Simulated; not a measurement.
# C6CoBa2, HSE06: a self-consistent calculation at fixed positions

Program: an electronic-structure code (development build), plane waves with its own PAW datasets. The cell is a crystal's, with a point defect. It was generated, and needn't be a real material.

## Input

Lengths are in Å, energies in eV and positions fractional. Keys for the starting density, mixing and convergence are left out.

```yaml
crystal:
  lattice:
    - [2.735023, 4.818041, -0.026474]
    - [-2.715787, 4.806936, 0.058643]
    - [-0.071652, 0.015635, 4.588635]
  atoms:
    - { symbol: C, position: [0.283266, 0.863135, 0.517592] }
    - { symbol: C, position: [0.846728, 0.845249, 0.477589] }
    - { symbol: C, position: [0.863618, 0.279951, 0.491777] }
    - { symbol: Co, position: [0.002861, 0.997151, 0.732001] }
    - { symbol: Ba, position: [0.3192, 0.349303, 0.48845] }
    - { symbol: Ba, position: [0.680594, 0.645411, 0.993842] }
    - { symbol: C, position: [0.677203, 0.164991, 0.006003] }
    - { symbol: C, position: [0.149408, 0.177087, 0.988756] }
    - { symbol: C, position: [0.1566, 0.722885, 0.005579] }
kpoints:
  mp_grid: { grid: [2, 2, 3], shift: [0, 0, 0] }
magnetization:
  spin_polarized: false
scf:
  occupations: { method: gaussian, width: 0.1439 }
hamiltonian:
  pseudopotentials: { kind: paw }
  xc: hse06
basis:
  ecutwfc: 420
```

## Result

The hybrid ran on the mesh above. Its free energy and density were then corrected to a 4×4×4 mesh, by adding the change that a PBE run showed between the two meshes.

- Free energy: -18515.9916 eV per cell, -2057.3324 eV per atom (its zero depends on the PAW datasets)
- Valence electrons: 61
- k-points at the start of the run: 8
- Spin: not polarised

Electrons near each atom are the smooth valence density's integral over a sphere (radii in Å: C 1.06, Co 1.39, Ba 1.40). The spheres may overlap, only waves up to 11 Å⁻¹ are summed, and the values aren't ionic charges.

| Atom | Electrons |
|---|---|
| C 1 | 3.59 |
| C 2 | 3.35 |
| C 3 | 3.55 |
| Co 4 | 19.20 |
| Ba 5 | 7.55 |
| Ba 6 | 7.54 |
| C 7 | 3.27 |
| C 8 | 3.33 |
| C 9 | 3.45 |

Long-wave Fourier components of the smooth valence density, as its integral over the cell times exp(-iG·r), in electrons:

| h k l | d, Å | Re | Im |
|---|---|---|---|
| 1 1 0 | 4.812 | 14.2 | -0.13 |
| 1 0 0 | 4.750 | 15.0 | -0.71 |
| 0 1 0 | 4.733 | 13.0 | -0.41 |
| 0 0 1 | 4.587 | -1.56 | 14.0 |
| 0 1 1 | 3.345 | -2.69 | 16.4 |
| 1 0 -1 | 3.340 | -2.91 | -8.95 |
| 1 1 1 | 3.332 | -0.39 | 9.31 |
| 1 1 -1 | 3.309 | -2.62 | -17.1 |
| 1 0 1 | 3.261 | -1.62 | 16.7 |
| 0 1 -1 | 3.245 | -1.71 | -10.3 |
| 2 1 0 | 2.770 | 14.1 | -1.14 |
| 1 2 0 | 2.760 | 14.3 | 1.00 |
| 1 -1 0 | 2.724 | 14.1 | -0.79 |
| 2 2 0 | 2.406 | 5.24 | 0.13 |

This state isn't known to be the ground state.
